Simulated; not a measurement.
# ZnGa2Te4, PBE: a self-consistent calculation at fixed positions

Program: an electronic-structure code (development build), plane waves with its own PAW datasets. The cell is a known structure type with other elements put in, then strained and with its atoms displaced. It was generated, and needn't be a real material.

## Input

Lengths are in Å, energies in eV and positions fractional. Keys for the starting density, mixing and convergence are left out.

```yaml
crystal:
  lattice:
    - [0.011917, 5.999161, 0.020508]
    - [5.958775, 0.011917, 0.060154]
    - [2.927048, 2.985664, -5.687301]
  atoms:
    - { symbol: Zn, position: [0.975313, 0.9969, 0.016094] }
    - { symbol: Ga, position: [0.766307, 0.260796, 0.497036] }
    - { symbol: Ga, position: [0.488884, 0.503847, 0.995473] }
    - { symbol: Te, position: [0.395489, 0.41218, 0.72897] }
    - { symbol: Te, position: [0.603075, 0.117158, 0.277439] }
    - { symbol: Te, position: [0.870283, 0.91453, 0.714503] }
    - { symbol: Te, position: [0.132139, 0.588921, 0.273998] }
kpoints:
  mp_grid: { grid: [4, 4, 3], shift: [0.0, 0.0, 0.5] }
magnetization:
  spin_polarized: false
scf:
  occupations: { method: fermi_dirac }
  lower_state_search: "off"
hamiltonian:
  pseudopotentials: { kind: paw }
  xc: pbe
basis:
  ecutwfc: 420
```

## Result

- Free energy: -38805.8818 eV per cell, -5543.6974 eV per atom (its zero depends on the PAW datasets)
- Energy extrapolated to zero smearing: -38805.8816 eV per cell
- Valence electrons: 102
- k-points at the start of the run: 26
- Spin: not polarised

Electrons near each atom are the smooth valence density's integral over a sphere (radii in Å: Zn 1.40, Ga 1.40, Te 1.40). The spheres may overlap, only waves up to 11 Å⁻¹ are summed, and the values aren't ionic charges.

| Atom | Electrons |
|---|---|
| Zn 1 | 11.17 |
| Ga 2 | 12.59 |
| Ga 3 | 12.27 |
| Te 4 | 14.24 |
| Te 5 | 14.24 |
| Te 6 | 14.29 |
| Te 7 | 14.29 |

Long-wave Fourier components of the smooth valence density, as its integral over the cell times exp(-iG·r), in electrons:

| h k l | d, Å | Re | Im |
|---|---|---|---|
| 0 0 1 | 5.727 | 1.43 | -1.03 |
| 0 1 0 | 5.330 | -2.86 | -12.8 |
| 1 0 0 | 5.329 | -2.77 | 11.8 |
| 1 0 1 | 5.299 | -5.02 | -12.7 |
| 0 1 1 | 5.242 | -2.84 | 11.5 |
| 1 1 1 | 4.236 | 10.0 | 6.31 |
| 1 -1 0 | 4.219 | 9.48 | 9.32 |
| 1 1 0 | 3.437 | 30.3 | 41.1 |
| 1 -1 1 | 3.412 | 25.9 | 40.6 |
| 1 -1 -1 | 3.381 | 29.6 | -38.8 |
| 1 1 2 | 3.374 | 26.5 | -41.4 |
| 0 1 -1 | 3.244 | 0.49 | 9.67 |
| 1 0 -1 | 3.231 | 0.20 | -8.13 |
| 1 0 2 | 3.211 | 4.23 | 6.77 |

This state isn't known to be the ground state.
